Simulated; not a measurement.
# O4Bi2IPt, r2SCAN: a self-consistent calculation at fixed positions

Program: an electronic-structure code (development build), plane waves with its own PAW datasets. The cell is a known structure type with other elements put in, at an estimated volume. It was generated, and needn't be a real material.

## Input

Lengths are in Å, energies in eV and positions fractional. Keys for the starting density, mixing and convergence are left out.

```yaml
crystal:
  lattice:
    - [3.842288, 0.0, 0.0]
    - [0.0, 3.842288, 0.0]
    - [0.0, 0.0, 9.437787]
  atoms:
    - { symbol: O, position: [0.0, 0.5, 0.1395] }
    - { symbol: O, position: [0.5, 0.0, 0.1395] }
    - { symbol: O, position: [0.0, 0.5, 0.8605] }
    - { symbol: O, position: [0.5, 0.0, 0.8605] }
    - { symbol: Bi, position: [0.5, 0.5, 0.258] }
    - { symbol: Bi, position: [0.5, 0.5, 0.742] }
    - { symbol: I, position: [0.0, 0.0, 0.5] }
    - { symbol: Pt, position: [0.0, 0.0, 0.0] }
kpoints:
  mp_grid: { grid: [5, 5, 2], shift: [0.0, 0.0, 0.0] }
magnetization:
  spin_polarized: false
scf:
  occupations: { method: fermi_dirac }
  lower_state_search: "off"
hamiltonian:
  pseudopotentials: { kind: paw }
  xc: r2scan
basis:
  ecutwfc: 500
```

## Result

- Free energy: -47155.9333 eV per cell, -5894.4917 eV per atom (its zero depends on the PAW datasets)
- Energy extrapolated to zero smearing: -47155.8641 eV per cell
- Valence electrons: 89
- k-points at the start of the run: 12
- Spin: not polarised

Electrons near each atom are the smooth valence density's integral over a sphere (radii in Å: O 0.95, Bi 1.40, I 1.40, Pt 1.40). The spheres may overlap, only waves up to 11 Å⁻¹ are summed, and the values aren't ionic charges.

| Atom | Electrons |
|---|---|
| O 1 | 5.63 |
| O 2 | 5.63 |
| O 3 | 5.63 |
| O 4 | 5.63 |
| Bi 5 | 12.76 |
| Bi 6 | 12.76 |
| I 7 | 15.17 |
| Pt 8 | 16.56 |

Long-wave Fourier components of the smooth valence density, as its integral over the cell times exp(-iG·r), in electrons:

| h k l | d, Å | Re | Im |
|---|---|---|---|
| 0 0 1 | 9.438 | 14.5 | 0.00 |
| 0 0 2 | 4.719 | 2.03 | 0.00 |
| 0 1 0 | 3.842 | 5.69 | 0.00 |
| 1 0 0 | 3.842 | 5.69 | 0.00 |
| 0 1 1 | 3.559 | 1.76 | 0.00 |
| 0 1 -1 | 3.559 | 1.76 | 0.00 |
| 1 0 1 | 3.559 | 1.76 | 0.00 |
| 1 0 -1 | 3.559 | 1.76 | 0.00 |
| 0 0 3 | 3.146 | -12.8 | 0.00 |
| 0 1 2 | 2.979 | 36.3 | 0.00 |
| 0 1 -2 | 2.979 | 36.3 | 0.00 |
| 1 0 2 | 2.979 | 36.3 | 0.00 |
| 1 0 -2 | 2.979 | 36.3 | 0.00 |
| 1 1 0 | 2.717 | 16.4 | 0.00 |

This state isn't known to be the ground state.
